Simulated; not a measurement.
# SrGe2Au2, PBE: a self-consistent calculation at fixed positions

Program: an electronic-structure code (development build), plane waves with its own PAW datasets. The cell is strained, with displaced atoms. It was generated, and needn't be a real material.

## Input

Lengths are in Å, energies in eV and positions fractional. Keys for the starting density, mixing and convergence are left out.

```yaml
crystal:
  lattice:
    - [-0.000788, 4.676681, -0.015742]
    - [4.578683, -0.000788, 0.086993]
    - [2.189127, 2.356009, -4.948251]
  atoms:
    - { symbol: Sr, position: [0.04871, 0.950745, 0.980427] }
    - { symbol: Ge, position: [0.345559, 0.374909, 0.257366] }
    - { symbol: Ge, position: [0.60538, 0.672244, 0.723476] }
    - { symbol: Au, position: [0.717001, 0.245988, 0.608205] }
    - { symbol: Au, position: [0.267547, 0.80272, 0.469288] }
kpoints:
  mp_grid: { grid: [4, 4, 4], shift: [0.0, 0.0, 0.0] }
magnetization:
  spin_polarized: false
scf:
  occupations: { method: fermi_dirac }
  lower_state_search: "off"
hamiltonian:
  pseudopotentials: { kind: paw }
  xc: pbe
basis:
  ecutwfc: 420
```

## Result

- Free energy: -38434.0694 eV per cell, -7686.8139 eV per atom (its zero depends on the PAW datasets)
- Energy extrapolated to zero smearing: -38434.0324 eV per cell
- Valence electrons: 76
- k-points at the start of the run: 36
- Spin: not polarised

Electrons near each atom are the smooth valence density's integral over a sphere (radii in Å: Sr 1.40, Ge 1.40, Au 1.40). The spheres may overlap, only waves up to 11 Å⁻¹ are summed, and the values aren't ionic charges.

| Atom | Electrons |
|---|---|
| Sr 1 | 8.10 |
| Ge 2 | 12.98 |
| Ge 3 | 13.35 |
| Au 4 | 18.09 |
| Au 5 | 18.02 |

Long-wave Fourier components of the smooth valence density, as its integral over the cell times exp(-iG·r), in electrons:

| h k l | d, Å | Re | Im |
|---|---|---|---|
| 0 0 1 | 4.981 | -23.1 | 7.64 |
| 1 0 1 | 4.245 | -16.1 | -2.75 |
| 1 0 0 | 4.222 | -14.0 | -4.57 |
| 0 1 0 | 4.221 | -2.06 | 3.16 |
| 0 1 1 | 4.098 | -3.92 | 1.25 |
| 1 -1 0 | 3.271 | -1.36 | -2.01 |
| 1 1 1 | 3.271 | 1.65 | 10.6 |
| 1 -1 1 | 2.776 | 19.4 | -4.21 |
| 1 1 0 | 2.763 | 21.2 | -2.17 |
| 0 1 -1 | 2.739 | 7.10 | -3.60 |
| 1 0 2 | 2.716 | 31.0 | -2.14 |
| 1 1 2 | 2.705 | 18.4 | -9.23 |
| 1 0 -1 | 2.699 | 29.3 | 3.10 |
| 1 -1 -1 | 2.694 | 20.5 | 5.70 |

This state isn't known to be the ground state.
